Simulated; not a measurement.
# YSi2Pt2, a composed functional: a self-consistent calculation at fixed positions

Program: an electronic-structure code (development build), plane waves with its own PAW datasets. The cell is strained, with displaced atoms. It was generated, and needn't be a real material.

## Input

Lengths are in Å, energies in eV and positions fractional. Keys for the starting density, mixing and convergence are left out.

```yaml
crystal:
  lattice:
    - [0.002099, 4.042158, -0.004375]
    - [4.056418, 0.002099, 0.007185]
    - [2.020785, 2.027288, -4.722846]
  atoms:
    - { symbol: "Y", position: [0.988454, 0.980144, 0.980977] }
    - { symbol: Si, position: [0.341209, 0.381518, 0.238356] }
    - { symbol: Si, position: [0.648989, 0.61779, 0.701922] }
    - { symbol: Pt, position: [0.729326, 0.274893, 0.530928] }
    - { symbol: Pt, position: [0.232066, 0.791491, 0.511268] }
kpoints:
  mp_grid: { grid: [5, 5, 4], shift: [0.0, 0.0, 0.5] }
magnetization:
  spin_polarized: false
scf:
  occupations: { method: fermi_dirac }
  lower_state_search: "off"
hamiltonian:
  pseudopotentials: { kind: paw }
  xc: { exchange: r2scan, correlation: pbe }
basis:
  ecutwfc: 500
```

## Result

- Free energy: -30209.0237 eV per cell, -6041.8047 eV per atom (its zero depends on the PAW datasets)
- Energy extrapolated to zero smearing: -30208.9885 eV per cell
- Valence electrons: 55
- k-points at the start of the run: 50
- Spin: not polarised

Electrons near each atom are the smooth valence density's integral over a sphere (radii in Å: Y 1.40, Si 1.40, Pt 1.40). The spheres may overlap, only waves up to 11 Å⁻¹ are summed, and the values aren't ionic charges.

| Atom | Electrons |
|---|---|
| Y 1 | 8.97 |
| Si 2 | 4.03 |
| Si 3 | 5.53 |
| Pt 4 | 17.83 |
| Pt 5 | 17.70 |

Long-wave Fourier components of the smooth valence density, as its integral over the cell times exp(-iG·r), in electrons:

| h k l | d, Å | Re | Im |
|---|---|---|---|
| 0 0 1 | 4.724 | -21.5 | 4.72 |
| 0 1 0 | 3.732 | 5.13 | 0.55 |
| 0 1 1 | 3.723 | 4.54 | 1.13 |
| 1 0 1 | 3.719 | 2.38 | 0.68 |
| 1 0 0 | 3.713 | 4.26 | 0.39 |
| 1 1 1 | 2.865 | -13.9 | 6.66 |
| 1 -1 0 | 2.862 | -13.0 | -7.09 |
| 0 1 -1 | 2.492 | 2.88 | 0.06 |
| 1 0 2 | 2.487 | 6.66 | 1.28 |
| 0 1 2 | 2.483 | 3.48 | 2.45 |
| 1 0 -1 | 2.482 | 6.21 | -0.05 |
| 1 -1 1 | 2.452 | 21.1 | 3.80 |
| 1 1 0 | 2.451 | 21.1 | -0.86 |
| 1 1 2 | 2.449 | 19.8 | -4.47 |

This state isn't known to be the ground state.
